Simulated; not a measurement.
# Ni8Li4Sn4, PBE: a self-consistent calculation at fixed positions

Program: an electronic-structure code (development build), plane waves with its own PAW datasets. The cell is strained, with displaced atoms. It was generated, and needn't be a real material.

## Input

Lengths are in Å, energies in eV and positions fractional. Keys for the starting density, mixing and convergence are left out.

```yaml
crystal:
  lattice:
    - [-2.866722, 2.962277, 5.698199]
    - [2.87773, -3.019636, 5.732383]
    - [2.812973, 2.931704, -0.011588]
  atoms:
    - { symbol: Ni, position: [0.13428, 0.126219, 0.470804] }
    - { symbol: Ni, position: [0.127255, 0.618513, 0.985305] }
    - { symbol: Ni, position: [0.629274, 0.123573, 0.025581] }
    - { symbol: Ni, position: [0.645372, 0.609315, 0.496097] }
    - { symbol: Ni, position: [0.372025, 0.365983, 0.52521] }
    - { symbol: Ni, position: [0.380783, 0.862312, 0.978454] }
    - { symbol: Ni, position: [0.860287, 0.413207, 0.97258] }
    - { symbol: Ni, position: [0.884584, 0.865063, 0.533667] }
    - { symbol: Li, position: [0.24524, 0.254763, 0.017878] }
    - { symbol: Li, position: [0.252203, 0.767214, 0.509894] }
    - { symbol: Li, position: [0.752114, 0.256278, 0.504641] }
    - { symbol: Li, position: [0.76949, 0.731281, 0.963699] }
    - { symbol: Sn, position: [0.97306, 0.00096, 0.988522] }
    - { symbol: Sn, position: [0.980443, 0.513921, 0.491863] }
    - { symbol: Sn, position: [0.489741, 0.988891, 0.481837] }
    - { symbol: Sn, position: [0.492714, 0.490431, 0.999965] }
kpoints:
  mp_grid: { grid: [3, 3, 5], shift: [0.0, 0.5, 0.5] }
magnetization:
  spin_polarized: false
scf:
  occupations: { method: fermi_dirac }
  lower_state_search: "off"
hamiltonian:
  pseudopotentials: { kind: paw }
  xc: pbe
basis:
  ecutwfc: 420
```

## Result

- Free energy: -71634.3765 eV per cell, -4477.1485 eV per atom (its zero depends on the PAW datasets)
- Energy extrapolated to zero smearing: -71634.2364 eV per cell
- Valence electrons: 212
- k-points at the start of the run: 23
- Spin: not polarised

Electrons near each atom are the smooth valence density's integral over a sphere (radii in Å: Ni 1.38, Li 1.40, Sn 1.40). The spheres may overlap, only waves up to 11 Å⁻¹ are summed, and the values aren't ionic charges.

| Atom | Electrons |
|---|---|
| Ni 1 | 17.81 |
| Ni 2 | 17.92 |
| Ni 3 | 17.95 |
| Ni 4 | 18.05 |
| Ni 5 | 17.87 |
| Ni 6 | 17.85 |
| Ni 7 | 18.04 |
| Ni 8 | 18.04 |
| Li 9 | 3.45 |
| Li 10 | 3.46 |
| Li 11 | 3.45 |
| Li 12 | 3.81 |
| Sn 13 | 12.79 |
| Sn 14 | 12.98 |
| Sn 15 | 12.77 |
| Sn 16 | 12.82 |

Long-wave Fourier components of the smooth valence density, as its integral over the cell times exp(-iG·r), in electrons:

| h k l | d, Å | Re | Im |
|---|---|---|---|
| 0 1 0 | 6.735 | -5.33 | 3.55 |
| 1 0 0 | 6.683 | 0.58 | 3.65 |
| 1 1 0 | 5.715 | -4.87 | 0.91 |
| 1 -1 0 | 4.143 | 0.46 | -9.75 |
| 0 0 1 | 4.059 | 0.16 | 5.69 |
| 0 1 -1 | 3.534 | 3.33 | 6.85 |
| 1 0 1 | 3.516 | -3.11 | 5.04 |
| 1 2 0 | 3.473 | 6.62 | 3.49 |
| 2 1 0 | 3.451 | -0.35 | 3.17 |
| 1 0 -1 | 3.425 | -1.54 | -1.25 |
| 0 1 1 | 3.422 | -8.01 | -2.31 |
| 0 2 0 | 3.368 | 32.5 | -0.78 |
| 2 0 0 | 3.341 | 19.7 | 7.79 |
| 1 1 -1 | 3.318 | 31.0 | 3.07 |

This state isn't known to be the ground state.
